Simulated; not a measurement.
# Pt4Ce4Ge8, a composed functional: a self-consistent calculation at fixed positions

Program: an electronic-structure code (development build), plane waves with its own PAW datasets. The cell is a known structure type with other elements put in, at an estimated volume. It was generated, and needn't be a real material.

## Input

Lengths are in Å, energies in eV and positions fractional. Keys for the starting density, mixing and convergence are left out.

```yaml
crystal:
  lattice:
    - [0.0, 0.0, 8.99873]
    - [4.43911, 0.0, 0.0]
    - [2.219555, 8.414883, -4.499365]
  atoms:
    - { symbol: Pt, position: [0.4006, 0.3534, 0.2932] }
    - { symbol: Pt, position: [0.1074, 0.6466, 0.7068] }
    - { symbol: Pt, position: [0.5994, 0.6466, 0.7068] }
    - { symbol: Pt, position: [0.8926, 0.3534, 0.2932] }
    - { symbol: Ce, position: [0.6866, 0.8134, 0.3732] }
    - { symbol: Ce, position: [0.3134, 0.1866, 0.6268] }
    - { symbol: Ge, position: [0.5848, 0.4152, 0.1696] }
    - { symbol: Ge, position: [0.4152, 0.5848, 0.8304] }
    - { symbol: Ge, position: [0.0753, 0.4247, 0.1506] }
    - { symbol: Ge, position: [0.9247, 0.5753, 0.8494] }
    - { symbol: Ce, position: [0.2595, 0.0, 0.0] }
    - { symbol: Ce, position: [0.7405, 0.0, 0.0] }
    - { symbol: Ge, position: [0.6324, 0.2091, 0.5818] }
    - { symbol: Ge, position: [0.0506, 0.7909, 0.4182] }
    - { symbol: Ge, position: [0.3676, 0.7909, 0.4182] }
    - { symbol: Ge, position: [0.9494, 0.2091, 0.5818] }
kpoints:
  mp_grid: { grid: [3, 4, 2], shift: [0.5, 0.5, 0.5] }
magnetization:
  spin_polarized: false
scf:
  occupations: { method: fermi_dirac, width: 0.085 }
  lower_state_search: "off"
hamiltonian:
  pseudopotentials: { kind: paw }
  xc:
    exchange: { pbe: { weight: 1.0, kappa: 0.621, mu: 0.1747 } }
    correlation: pbesol
basis:
  ecutwfc: 420
```

## Result

- Free energy: -110225.3186 eV per cell, -6889.0824 eV per atom (its zero depends on the PAW datasets)
- Energy extrapolated to zero smearing: -110225.0073 eV per cell
- Valence electrons: 232
- k-points at the start of the run: 12
- Spin: not polarised

Electrons near each atom are the smooth valence density's integral over a sphere (radii in Å: Pt 1.40, Ce 1.40, Ge 1.40). The spheres may overlap, only waves up to 11 Å⁻¹ are summed, and the values aren't ionic charges.

| Atom | Electrons |
|---|---|
| Pt 1 | 17.18 |
| Pt 2 | 17.18 |
| Pt 3 | 17.18 |
| Pt 4 | 17.18 |
| Ce 5 | 9.49 |
| Ce 6 | 9.49 |
| Ge 7 | 13.26 |
| Ge 8 | 13.26 |
| Ge 9 | 12.89 |
| Ge 10 | 12.89 |
| Ce 11 | 9.17 |
| Ce 12 | 9.17 |
| Ge 13 | 13.02 |
| Ge 14 | 13.02 |
| Ge 15 | 13.02 |
| Ge 16 | 13.02 |

Long-wave Fourier components of the smooth valence density, as its integral over the cell times exp(-iG·r), in electrons:

| h k l | d, Å | Re | Im |
|---|---|---|---|
| 0 0 1 | 8.415 | -29.5 | 0.00 |
| 1 0 0 | 7.936 | -2.24 | 0.00 |
| 1 0 -1 | 7.936 | -2.24 | 0.00 |
| 1 0 1 | 4.761 | 1.54 | 0.00 |
| 1 0 -2 | 4.761 | 1.54 | 0.00 |
| 2 0 -1 | 4.499 | -29.0 | 0.00 |
| 0 1 0 | 4.292 | -42.1 | 0.00 |
| 0 1 1 | 4.292 | -42.1 | 0.00 |
| 0 0 2 | 4.207 | -29.4 | 0.00 |
| 1 1 0 | 3.981 | 11.3 | 0.00 |
| 1 -1 -1 | 3.981 | 11.3 | 0.00 |
| 2 0 0 | 3.968 | 31.3 | 0.00 |
| 2 0 -2 | 3.968 | 31.3 | 0.00 |
| 1 1 1 | 3.599 | -15.0 | 0.00 |

This state isn't known to be the ground state.
